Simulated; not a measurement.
# NbYbS2, r2SCAN: a self-consistent calculation at fixed positions

Program: an electronic-structure code (development build), plane waves with its own PAW datasets. The cell is a known structure type with other elements put in, at an estimated volume. It was generated, and needn't be a real material.

## Input

Lengths are in Å, energies in eV and positions fractional. Keys for the starting density, mixing and convergence are left out.

```yaml
crystal:
  lattice:
    - [1.751745, 3.03411, 0.0]
    - [-1.751745, 3.03411, 0.0]
    - [-1.751745, 1.011367, 6.928206]
  atoms:
    - { symbol: Nb, position: [0.0, 0.0, 0.0] }
    - { symbol: Yb, position: [0.5, 0.0, 0.5] }
    - { symbol: S, position: [0.274, 0.452, 0.822] }
    - { symbol: S, position: [0.726, 0.548, 0.178] }
kpoints:
  mp_grid: { grid: [6, 6, 3], shift: [0.0, 0.0, 0.5] }
magnetization:
  spin_polarized: false
scf:
  occupations: { method: fermi_dirac, width: 0.042 }
  lower_state_search: standard
hamiltonian:
  pseudopotentials: { kind: paw }
  xc: r2scan
basis:
  ecutwfc: 500
```

## Result

- Free energy: -20185.3784 eV per cell, -5046.3446 eV per atom (its zero depends on the PAW datasets)
- Energy extrapolated to zero smearing: -20185.3745 eV per cell
- Valence electrons: 49
- k-points at the start of the run: 34
- Spin: not polarised

Electrons near each atom are the smooth valence density's integral over a sphere (radii in Å: Nb 1.40, Yb 1.40, S 1.32). The spheres may overlap, only waves up to 11 Å⁻¹ are summed, and the values aren't ionic charges.

| Atom | Electrons |
|---|---|
| Nb 1 | 11.87 |
| Yb 2 | 22.08 |
| S 3 | 5.79 |
| S 4 | 5.79 |

Long-wave Fourier components of the smooth valence density, as its integral over the cell times exp(-iG·r), in electrons:

| h k l | d, Å | Re | Im |
|---|---|---|---|
| 0 0 1 | 6.928 | -6.13 | 0.00 |
| 0 0 2 | 3.464 | 21.6 | 0.00 |
| 0 1 1 | 3.002 | -10.4 | 0.00 |
| 1 0 0 | 3.002 | -10.4 | 0.00 |
| 1 1 0 | 3.002 | -10.4 | 0.00 |
| 1 0 -1 | 2.913 | 17.9 | 0.00 |
| 0 1 0 | 2.913 | 17.9 | 0.00 |
| 1 1 1 | 2.913 | 17.9 | 0.00 |
| 0 1 2 | 2.620 | 24.3 | 0.00 |
| 1 1 -1 | 2.620 | 24.3 | 0.00 |
| 1 0 1 | 2.620 | 24.3 | 0.00 |
| 1 0 -2 | 2.451 | -11.5 | 0.00 |
| 1 1 2 | 2.451 | -11.5 | 0.00 |
| 0 1 -1 | 2.451 | -11.5 | 0.00 |

This state isn't known to be the ground state.
